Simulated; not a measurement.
# SrTe, HSE06: a self-consistent calculation at fixed positions

Program: an electronic-structure code (development build), plane waves with its own PAW datasets. The cell matches entry 9008730 of the Crystallography Open Database, at 0.972 times its volume per atom.

## Input

Lengths are in Å, energies in eV and positions fractional. Keys for the starting density, mixing and convergence are left out.

```yaml
crystal:
  lattice:
    - [0.0, 3.204345, 3.204345]
    - [3.204345, 0.0, 3.204345]
    - [3.204345, 3.204345, 0.0]
  atoms:
    - { symbol: Sr, position: [0.0, 0.0, 0.0] }
    - { symbol: Te, position: [0.5, 0.5, 0.5] }
kpoints:
  mp_grid: { grid: [3, 3, 3], shift: [0, 0, 0] }
magnetization:
  spin_polarized: false
scf:
  occupations: { method: fermi_dirac }
hamiltonian:
  pseudopotentials: { kind: paw }
  xc: hse06
basis:
  ecutwfc: 420
```

## Result

The hybrid ran on the mesh above. Its free energy and density were then corrected to a 5×5×5 mesh, by adding the change that a PBE run showed between the two meshes.

- Free energy: -10534.8686 eV per cell, -5267.4343 eV per atom (its zero depends on the PAW datasets)
- Valence electrons: 26
- k-points at the start of the run: 4
- Spin: not polarised

Electrons near each atom are the smooth valence density's integral over a sphere (radii in Å: Sr 1.40, Te 1.40). The spheres may overlap, only waves up to 11 Å⁻¹ are summed, and the values aren't ionic charges.

| Atom | Electrons |
|---|---|
| Sr 1 | 8.05 |
| Te 2 | 14.31 |

Long-wave Fourier components of the smooth valence density, as its integral over the cell times exp(-iG·r), in electrons:

| h k l | d, Å | Re | Im |
|---|---|---|---|
| 0 0 1 | 3.700 | -5.43 | 0.00 |
| 0 1 0 | 3.700 | -5.43 | 0.00 |
| 1 0 0 | 3.700 | -5.43 | 0.00 |
| 1 1 1 | 3.700 | -5.43 | 0.00 |
| 0 1 1 | 3.204 | 15.0 | 0.00 |
| 1 0 1 | 3.204 | 15.0 | 0.00 |
| 1 1 0 | 3.204 | 15.0 | 0.00 |
| 0 1 -1 | 2.266 | 10.0 | 0.00 |
| 1 0 -1 | 2.266 | 10.0 | 0.00 |
| 1 1 2 | 2.266 | 10.0 | 0.00 |
| 1 2 1 | 2.266 | 10.0 | 0.00 |
| 1 -1 0 | 2.266 | 10.0 | 0.00 |
| 2 1 1 | 2.266 | 10.0 | 0.00 |
| 0 1 2 | 1.932 | -3.48 | 0.00 |

This state isn't known to be the ground state.
